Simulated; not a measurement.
# C4La2Si4, PBE0: a self-consistent calculation at fixed positions

Program: an electronic-structure code (development build), plane waves with its own PAW datasets. The cell is a known structure type with other elements put in, at an estimated volume. It was generated, and needn't be a real material.

## Input

Lengths are in Å, energies in eV and positions fractional. Keys for the starting density, mixing and convergence are left out.

```yaml
crystal:
  lattice:
    - [4.152466, 0.0, 0.0]
    - [0.0, 4.152466, 0.0]
    - [0.0, 0.0, 8.609266]
  atoms:
    - { symbol: C, position: [0.173, 0.5, 0.25] }
    - { symbol: C, position: [0.5, 0.827, 0.75] }
    - { symbol: C, position: [0.827, 0.5, 0.25] }
    - { symbol: C, position: [0.5, 0.173, 0.75] }
    - { symbol: La, position: [0.0, 0.0, 0.0] }
    - { symbol: La, position: [0.0, 0.0, 0.5] }
    - { symbol: Si, position: [0.5, 0.226, 0.25] }
    - { symbol: Si, position: [0.226, 0.5, 0.75] }
    - { symbol: Si, position: [0.5, 0.774, 0.25] }
    - { symbol: Si, position: [0.774, 0.5, 0.75] }
kpoints:
  mp_grid: { grid: [3, 3, 1], shift: [0, 0, 0] }
magnetization:
  spin_polarized: false
scf:
  occupations: { method: fermi_dirac }
hamiltonian:
  pseudopotentials: { kind: paw }
  xc: pbe0
basis:
  ecutwfc: 420
```

## Result

The hybrid ran on the mesh above. Its free energy and density were then corrected to a 4×4×2 mesh, by adding the change that a PBE run showed between the two meshes.

- Free energy: -16051.2681 eV per cell, -1605.1268 eV per atom (its zero depends on the PAW datasets)
- Valence electrons: 54
- k-points at the start of the run: 3
- Spin: not polarised

Electrons near each atom are the smooth valence density's integral over a sphere (radii in Å: C 1.06, La 1.40, Si 1.40). The spheres may overlap, only waves up to 11 Å⁻¹ are summed, and the values aren't ionic charges.

| Atom | Electrons |
|---|---|
| C 1 | 4.41 |
| C 2 | 4.41 |
| C 3 | 4.41 |
| C 4 | 4.41 |
| La 5 | 8.21 |
| La 6 | 8.21 |
| Si 7 | 5.06 |
| Si 8 | 5.06 |
| Si 9 | 5.06 |
| Si 10 | 5.06 |

Long-wave Fourier components of the smooth valence density, as its integral over the cell times exp(-iG·r), in electrons:

| h k l | d, Å | Re | Im |
|---|---|---|---|
| 0 0 2 | 4.305 | -8.50 | 0.00 |
| 0 1 0 | 4.152 | 5.56 | 0.00 |
| 1 0 0 | 4.152 | 5.56 | 0.00 |
| 0 1 1 | 3.740 | 0.00 | 4.04 |
| 0 1 -1 | 3.740 | 0.00 | -4.04 |
| 1 0 1 | 3.740 | 0.00 | -4.04 |
| 1 0 -1 | 3.740 | 0.00 | 4.04 |
| 0 1 2 | 2.989 | 12.2 | 0.00 |
| 0 1 -2 | 2.989 | 12.2 | 0.00 |
| 1 0 2 | 2.989 | 12.2 | 0.00 |
| 1 0 -2 | 2.989 | 12.2 | 0.00 |
| 1 1 0 | 2.936 | 2.51 | 0.00 |
| 1 -1 0 | 2.936 | 2.51 | 0.00 |
| 1 1 2 | 2.426 | 8.83 | 0.00 |

This state isn't known to be the ground state.
